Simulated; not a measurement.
# Rb2Al2F8, PBE: a self-consistent calculation at fixed positions

Program: an electronic-structure code (development build), plane waves with its own PAW datasets. The cell is strained, with displaced atoms. It was generated, and needn't be a real material.

## Input

Lengths are in Å, energies in eV and positions fractional. Keys for the starting density, mixing and convergence are left out.

```yaml
crystal:
  lattice:
    - [7.146688, -0.022388, 0.039286]
    - [-0.011194, 3.56923, -0.005997]
    - [0.033858, -0.010336, 6.24369]
  atoms:
    - { symbol: Rb, position: [0.254324, 0.487389, 0.507959] }
    - { symbol: Rb, position: [0.756231, 0.507573, 0.496448] }
    - { symbol: Al, position: [0.981875, 0.013383, 0.971094] }
    - { symbol: Al, position: [0.493783, 0.012427, 0.973285] }
    - { symbol: F, position: [0.235078, 0.005204, 0.001254] }
    - { symbol: F, position: [0.769336, 0.968727, 0.002382] }
    - { symbol: F, position: [0.984666, 0.486494, 0.006789] }
    - { symbol: F, position: [0.516397, 0.514598, 0.015298] }
    - { symbol: F, position: [0.000946, 0.020067, 0.248314] }
    - { symbol: F, position: [0.493568, 0.041949, 0.292567] }
    - { symbol: F, position: [0.00603, 0.9523, 0.698541] }
    - { symbol: F, position: [0.500239, 0.957132, 0.76032] }
kpoints:
  mp_grid: { grid: [3, 5, 3], shift: [0.0, 0.5, 0.0] }
magnetization:
  spin_polarized: false
scf:
  occupations: { method: fermi_dirac }
  lower_state_search: "off"
hamiltonian:
  pseudopotentials: { kind: paw }
  xc: pbe
basis:
  ecutwfc: 420
```

## Result

- Free energy: -14088.8411 eV per cell, -1174.0701 eV per atom (its zero depends on the PAW datasets)
- Energy extrapolated to zero smearing: -14088.8411 eV per cell
- Valence electrons: 80
- k-points at the start of the run: 23
- Spin: not polarised

Electrons near each atom are the smooth valence density's integral over a sphere (radii in Å: Rb 1.40, Al 1.40, F 0.96). The spheres may overlap, only waves up to 11 Å⁻¹ are summed, and the values aren't ionic charges.

| Atom | Electrons |
|---|---|
| Rb 1 | 7.48 |
| Rb 2 | 7.47 |
| Al 3 | 6.64 |
| Al 4 | 6.68 |
| F 5 | 6.82 |
| F 6 | 6.91 |
| F 7 | 6.86 |
| F 8 | 6.84 |
| F 9 | 6.81 |
| F 10 | 6.73 |
| F 11 | 6.80 |
| F 12 | 6.97 |

Long-wave Fourier components of the smooth valence density, as its integral over the cell times exp(-iG·r), in electrons:

| h k l | d, Å | Re | Im |
|---|---|---|---|
| 1 0 0 | 7.146 | 1.63 | 0.89 |
| 0 0 1 | 6.243 | 12.5 | -0.55 |
| 1 0 1 | 4.727 | 1.20 | 1.27 |
| 1 0 -1 | 4.677 | 0.19 | 1.72 |
| 2 0 0 | 3.573 | 15.3 | 1.13 |
| 0 1 0 | 3.569 | 14.6 | 1.77 |
| 1 -1 0 | 3.201 | 3.14 | -1.71 |
| 1 1 0 | 3.185 | -0.60 | -1.62 |
| 0 0 2 | 3.122 | 11.3 | -1.52 |
| 2 0 1 | 3.116 | 7.49 | -0.87 |
| 0 1 -1 | 3.103 | 12.0 | 0.59 |
| 0 1 1 | 3.094 | 1.62 | 1.32 |
| 2 0 -1 | 3.087 | 5.95 | 0.59 |
| 1 0 2 | 2.872 | 1.24 | -4.87 |

This state isn't known to be the ground state.
